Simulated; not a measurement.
# Bi2Se2Te, a composed functional: a self-consistent calculation at fixed positions

Program: an electronic-structure code (development build), plane waves with its own PAW datasets. The cell matches entry 9004849 of the Crystallography Open Database, at 1.034 times its volume per atom.

## Input

Lengths are in Å, energies in eV and positions fractional. Keys for the starting density, mixing and convergence are left out.

```yaml
crystal:
  lattice:
    - [2.11518733, 1.22120591, 9.82232723]
    - [-2.11518733, 1.22120591, 9.82232723]
    - [0.0, -2.44241182, 9.82232723]
  atoms:
    - { symbol: Bi, position: [0.39806, 0.39806, 0.39806] }
    - { symbol: Bi, position: [0.60194, 0.60194, 0.60194] }
    - { symbol: Se, position: [0.2116, 0.2116, 0.2116] }
    - { symbol: Se, position: [0.7884, 0.7884, 0.7884] }
    - { symbol: Te, position: [0.0, 0.0, 0.0] }
kpoints:
  mp_grid: { grid: [3, 3, 3], shift: [0, 0, 0] }
magnetization:
  spin_polarized: false
scf:
  occupations: { method: fermi_dirac, width: 0.0123 }
hamiltonian:
  pseudopotentials: { kind: paw }
  xc:
    exchange: pbe
    correlation: pbe
    exx: [{ coeff: 0.32, omega: 0.43 }, { coeff: 0.076 }]
basis:
  ecutwfc: 420
```

## Result

The hybrid ran on the mesh above. Its free energy and density were then corrected to a 5×5×5 mesh, by adding the change that a PBE run showed between the two meshes.

- Free energy: -42728.8197 eV per cell, -8545.7639 eV per atom (its zero depends on the PAW datasets)
- Valence electrons: 78
- k-points at the start of the run: 6
- Spin: not polarised

Electrons near each atom are the smooth valence density's integral over a sphere (radii in Å: Bi 1.40, Se 1.40, Te 1.40). The spheres may overlap, only waves up to 11 Å⁻¹ are summed, and the values aren't ionic charges.

| Atom | Electrons |
|---|---|
| Bi 1 | 12.63 |
| Bi 2 | 12.63 |
| Se 3 | 14.83 |
| Se 4 | 14.83 |
| Te 5 | 14.22 |

Long-wave Fourier components of the smooth valence density, as its integral over the cell times exp(-iG·r), in electrons:

| h k l | d, Å | Re | Im |
|---|---|---|---|
| 1 1 1 | 9.822 | 4.23 | 0.00 |
| 2 2 2 | 4.911 | -7.85 | 0.00 |
| 0 0 1 | 3.636 | 1.70 | 0.00 |
| 0 1 0 | 3.636 | 1.70 | 0.00 |
| 1 0 0 | 3.636 | 1.70 | 0.00 |
| 1 1 0 | 3.555 | -5.32 | 0.00 |
| 0 1 1 | 3.555 | -5.32 | 0.00 |
| 1 0 1 | 3.555 | -5.32 | 0.00 |
| 1 1 2 | 3.280 | 8.91 | 0.00 |
| 1 2 1 | 3.280 | 8.91 | 0.00 |
| 2 1 1 | 3.280 | 8.91 | 0.00 |
| 3 3 3 | 3.274 | 14.2 | 0.00 |
| 1 2 2 | 3.111 | 46.7 | 0.00 |
| 2 1 2 | 3.111 | 46.7 | 0.00 |

This state isn't known to be the ground state.
